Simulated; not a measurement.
# SrAs2Cu4, r2SCAN: a self-consistent calculation at fixed positions

Program: an electronic-structure code (development build), plane waves with its own PAW datasets. The cell is strained, with displaced atoms. It was generated, and needn't be a real material.

## Input

Lengths are in Å, energies in eV and positions fractional. Keys for the starting density, mixing and convergence are left out.

```yaml
crystal:
  lattice:
    - [2.076752, 3.616806, -0.005017]
    - [-2.085848, 3.622057, 0.013302]
    - [-0.031039, -2.404057, 7.761232]
  atoms:
    - { symbol: Sr, position: [0.967229, 0.011729, 0.008746] }
    - { symbol: As, position: [0.255935, 0.200775, 0.726429] }
    - { symbol: As, position: [0.697104, 0.830568, 0.246864] }
    - { symbol: Cu, position: [0.142173, 0.13287, 0.41784] }
    - { symbol: Cu, position: [0.840811, 0.843642, 0.601709] }
    - { symbol: Cu, position: [0.431686, 0.435388, 0.33489] }
    - { symbol: Cu, position: [0.502864, 0.620229, 0.689242] }
kpoints:
  mp_grid: { grid: [5, 5, 3], shift: [0.5, 0.0, 0.5] }
magnetization:
  spin_polarized: false
scf:
  occupations: { method: methfessel_paxton, width: 0.2148 }
  lower_state_search: "off"
hamiltonian:
  pseudopotentials: { kind: paw }
  xc: r2scan
basis:
  ecutwfc: 500
```

## Result

- Free energy: -39810.8995 eV per cell, -5687.2714 eV per atom (its zero depends on the PAW datasets)
- Energy extrapolated to zero smearing: -39810.8997 eV per cell
- Valence electrons: 116
- k-points at the start of the run: 38
- Spin: not polarised

Electrons near each atom are the smooth valence density's integral over a sphere (radii in Å: Sr 1.40, As 1.40, Cu 1.40). The spheres may overlap, only waves up to 11 Å⁻¹ are summed, and the values aren't ionic charges.

| Atom | Electrons |
|---|---|
| Sr 1 | 8.05 |
| As 2 | 14.64 |
| As 3 | 14.41 |
| Cu 4 | 18.75 |
| Cu 5 | 18.71 |
| Cu 6 | 18.85 |
| Cu 7 | 19.01 |

Long-wave Fourier components of the smooth valence density, as its integral over the cell times exp(-iG·r), in electrons:

| h k l | d, Å | Re | Im |
|---|---|---|---|
| 0 0 1 | 7.764 | -39.6 | 2.43 |
| 0 0 2 | 3.882 | -23.4 | -3.15 |
| 1 1 -1 | 3.575 | -4.38 | 2.45 |
| 0 1 0 | 3.574 | 7.89 | 4.70 |
| 1 0 0 | 3.559 | -10.2 | -4.70 |
| 1 1 0 | 3.459 | -3.33 | -0.78 |
| 1 0 -1 | 3.450 | 1.17 | 5.27 |
| 0 1 -1 | 3.442 | 8.99 | 0.66 |
| 0 1 1 | 3.082 | -8.41 | -0.28 |
| 1 1 -2 | 3.071 | 0.86 | -7.79 |
| 1 0 1 | 3.056 | 3.71 | 6.51 |
| 1 1 1 | 2.861 | 11.2 | 0.08 |
| 1 0 -2 | 2.860 | 7.02 | 2.88 |
| 0 1 -2 | 2.843 | -12.1 | -1.10 |

This state isn't known to be the ground state.
